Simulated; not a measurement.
# H2Sc, a composed functional: a self-consistent calculation at fixed positions

Program: an electronic-structure code (development build), plane waves with its own PAW datasets. The cell is a known structure type with other elements put in, at an estimated volume. It was generated, and needn't be a real material.

## Input

Lengths are in Å, energies in eV and positions fractional. Keys for the starting density, mixing and convergence are left out.

```yaml
crystal:
  lattice:
    - [0.0, 2.555951, 2.555951]
    - [2.555951, 0.0, 2.555951]
    - [2.555951, 2.555951, 0.0]
  atoms:
    - { symbol: H, position: [0.25, 0.25, 0.25] }
    - { symbol: H, position: [0.75, 0.75, 0.75] }
    - { symbol: Sc, position: [0.0, 0.0, 0.0] }
kpoints:
  mp_grid: { grid: [6, 6, 6], shift: [0.0, 0.0, 0.0] }
magnetization:
  spin_polarized: false
scf:
  occupations: { method: cold, width: 0.2017 }
  lower_state_search: "off"
hamiltonian:
  pseudopotentials: { kind: paw }
  xc: { exchange: rpbe, correlation: pbe }
basis:
  ecutwfc: 420
```

## Result

- Free energy: -2173.7343 eV per cell, -724.5781 eV per atom (its zero depends on the PAW datasets)
- Energy extrapolated to zero smearing: -2173.7346 eV per cell
- Valence electrons: 13
- k-points at the start of the run: 16
- Spin: not polarised

Electrons near each atom are the smooth valence density's integral over a sphere (radii in Å: H 0.66, Sc 1.40). The spheres may overlap, only waves up to 11 Å⁻¹ are summed, and the values aren't ionic charges.

| Atom | Electrons |
|---|---|
| H 1 | 0.67 |
| H 2 | 0.67 |
| Sc 3 | 9.37 |

Long-wave Fourier components of the smooth valence density, as its integral over the cell times exp(-iG·r), in electrons:

| h k l | d, Å | Re | Im |
|---|---|---|---|
| 0 0 1 | 2.951 | 6.15 | 0.00 |
| 0 1 0 | 2.951 | 6.15 | 0.00 |
| 1 0 0 | 2.951 | 6.15 | 0.00 |
| 1 1 1 | 2.951 | 6.15 | 0.00 |
| 0 1 1 | 2.556 | 4.17 | 0.00 |
| 1 0 1 | 2.556 | 4.17 | 0.00 |
| 1 1 0 | 2.556 | 4.17 | 0.00 |
| 0 1 -1 | 1.807 | 4.32 | 0.00 |
| 1 0 -1 | 1.807 | 4.32 | 0.00 |
| 1 1 2 | 1.807 | 4.32 | 0.00 |
| 1 2 1 | 1.807 | 4.32 | 0.00 |
| 1 -1 0 | 1.807 | 4.32 | 0.00 |
| 2 1 1 | 1.807 | 4.32 | 0.00 |
| 0 1 2 | 1.541 | 2.57 | 0.00 |

This state isn't known to be the ground state.
